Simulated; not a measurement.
# Se4Pr2Rb2, r2SCAN +U: a self-consistent calculation at fixed positions

Program: an electronic-structure code (development build), plane waves with its own PAW datasets. The cell is strained, with displaced atoms. It was generated, and needn't be a real material.

## Input

Lengths are in Å, energies in eV and positions fractional. Keys for the starting density, mixing and convergence are left out.

```yaml
crystal:
  lattice:
    - [6.588804, 3.769194, 0.031037]
    - [-2.190845, 3.759801, 0.007457]
    - [2.217627, 1.28433, 7.943117]
  atoms:
    - { symbol: Se, position: [0.277137, 0.536961, 0.715647] }
    - { symbol: Se, position: [0.741817, 0.915263, 0.717492] }
    - { symbol: Se, position: [0.203495, 0.037655, 0.285381] }
    - { symbol: Se, position: [0.696355, 0.442763, 0.297908] }
    - { symbol: Pr, position: [0.012713, 0.504407, 0.490253], spin: 2.0 }
    - { symbol: Pr, position: [0.484513, 0.056307, 0.480324], spin: 2.0 }
    - { symbol: Rb, position: [0.984533, 0.900276, 0.000114] }
    - { symbol: Rb, position: [0.476066, 0.547188, 0.026775] }
kpoints:
  mp_grid: { grid: [3, 4, 3], shift: [0.0, 0.0, 0.5] }
magnetization:
  spin_polarized: true
scf:
  occupations: { method: fermi_dirac }
hamiltonian:
  pseudopotentials: { kind: paw }
  xc: r2scan
  hubbard:
    projectors: all-electron-ortho-atomic
    sites: [{ species: Pr, l: f, u_eff: 2.46 }]
basis:
  ecutwfc: 500
```

## Result

- Free energy: -42379.8991 eV per cell, -5297.4874 eV per atom (its zero depends on the PAW datasets)
- Energy extrapolated to zero smearing: -42379.8988 eV per cell
- Valence electrons: 108
- k-points at the start of the run: 19
- Spin: collinear
- Total spin moment of the cell: about 4.0 μB

Electrons near each atom are the smooth valence density's integral over a sphere (radii in Å: Se 1.40, Pr 1.40, Rb 1.40). The spheres may overlap, only waves up to 11 Å⁻¹ are summed, and the values aren't ionic charges. The spin moments are the program's own, from other spheres that don't overlap.

| Atom | Electrons | Spin moment, μB |
|---|---|---|
| Se 1 | 15.10 | -0.04 |
| Se 2 | 15.05 | -0.04 |
| Se 3 | 15.20 | -0.03 |
| Se 4 | 15.26 | -0.03 |
| Pr 5 | 10.28 | 2.01 |
| Pr 6 | 10.43 | 1.96 |
| Rb 7 | 7.49 | 0.00 |
| Rb 8 | 7.50 | 0.00 |

Long-wave Fourier components of the smooth valence density, as its integral over the cell times exp(-iG·r), in electrons:

| h k l | d, Å | Re | Im |
|---|---|---|---|
| 0 0 1 | 7.933 | -20.9 | -2.83 |
| 1 0 0 | 7.214 | -3.93 | -2.27 |
| 1 0 1 | 6.423 | 0.23 | -0.25 |
| 1 0 -1 | 4.664 | 2.16 | 1.27 |
| 0 1 0 | 4.351 | -2.34 | 4.58 |
| 1 0 2 | 4.047 | 1.45 | 0.46 |
| 0 0 2 | 3.966 | -19.8 | 3.26 |
| 0 1 1 | 3.821 | -15.3 | 5.52 |
| 0 1 -1 | 3.809 | 17.2 | 8.67 |
| 2 0 1 | 3.753 | -10.3 | -0.80 |
| 1 -1 0 | 3.740 | 6.77 | -2.95 |
| 1 1 0 | 3.712 | 1.90 | 5.23 |
| 1 -1 1 | 3.611 | -24.7 | 2.89 |
| 2 0 0 | 3.607 | -19.8 | -8.81 |

This state isn't known to be the ground state. An open f shell has many self-consistent states, and a run often ends in a higher one.
